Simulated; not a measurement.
# Si2As2Ta2, PBE +U with spin-orbit coupling: a self-consistent calculation at fixed positions

Program: an electronic-structure code (development build), plane waves with its own PAW datasets. The cell is strained, with displaced atoms. It was generated, and needn't be a real material.

## Input

Lengths are in Å, energies in eV and positions fractional. Keys for the starting density, mixing and convergence are left out.

```yaml
crystal:
  lattice:
    - [3.599316, 0.018403, -0.017089]
    - [0.018403, 3.491306, 0.00908]
    - [-0.038374, 0.020389, 7.726906]
  atoms:
    - { symbol: Si, position: [0.020816, 0.928825, 0.990443] }
    - { symbol: Si, position: [0.508552, 0.414063, 0.002532] }
    - { symbol: As, position: [0.452542, 0.996594, 0.615844] }
    - { symbol: As, position: [0.000191, 0.522256, 0.368676] }
    - { symbol: Ta, position: [0.524381, 0.011281, 0.242463] }
    - { symbol: Ta, position: [0.026232, 0.454737, 0.737865] }
kpoints:
  mp_grid: { grid: [5, 5, 3], shift: [0.5, 0.0, 0.0] }
magnetization:
  noncollinear: true
  spin_orbit: true
scf:
  occupations: { method: gaussian, width: 0.0659 }
hamiltonian:
  pseudopotentials: { kind: paw_fr }
  xc: pbe
  hubbard:
    projectors: all-electron-ortho-atomic
    sites: [{ species: Ta, l: d, u_eff: 3.71 }]
basis:
  ecutwfc: 420
```

## Result

- Free energy: -30886.7721 eV per cell, -5147.7954 eV per atom (its zero depends on the PAW datasets)
- Energy extrapolated to zero smearing: -30886.7716 eV per cell
- Valence electrons: 64
- k-points at the start of the run: 38
- Spin: spinor wavefunctions, with every site's spin moment under 0.01 μB

Electrons near each atom are the smooth valence density's integral over a sphere (radii in Å: Si 1.40, As 1.40, Ta 1.40). The spheres may overlap, only waves up to 11 Å⁻¹ are summed, and the values aren't ionic charges.

| Atom | Electrons |
|---|---|
| Si 1 | 3.83 |
| Si 2 | 3.93 |
| As 3 | 14.37 |
| As 4 | 14.30 |
| Ta 5 | 11.44 |
| Ta 6 | 11.38 |

Eigenvalues of the Hubbard occupation matrices (spin and orbital together):

- Ta 5 5d: 0.31 0.31 0.36 0.36 0.43 0.43 0.49 0.49 0.55 0.55
- Ta 6 5d: 0.32 0.32 0.35 0.35 0.43 0.43 0.50 0.50 0.53 0.53

Long-wave Fourier components of the smooth valence density, as its integral over the cell times exp(-iG·r), in electrons:

| h k l | d, Å | Re | Im |
|---|---|---|---|
| 0 0 1 | 7.727 | -13.6 | -0.84 |
| 0 0 2 | 3.863 | -12.5 | -1.88 |
| 1 0 0 | 3.599 | 0.43 | -3.55 |
| 0 1 0 | 3.491 | 0.49 | -1.11 |
| 1 0 -1 | 3.275 | -4.96 | 2.54 |
| 1 0 1 | 3.250 | 3.88 | 2.14 |
| 0 1 1 | 3.188 | 2.47 | -0.26 |
| 0 1 -1 | 3.175 | -2.21 | -2.12 |
| 1 0 -2 | 2.646 | 1.04 | -18.1 |
| 1 0 2 | 2.621 | -4.41 | 17.4 |
| 0 1 2 | 2.597 | 0.07 | -16.0 |
| 0 1 -2 | 2.583 | 3.01 | 19.4 |
| 0 0 3 | 2.575 | 13.8 | 1.92 |
| 1 1 0 | 2.519 | -26.4 | -0.49 |

This state isn't known to be the ground state.
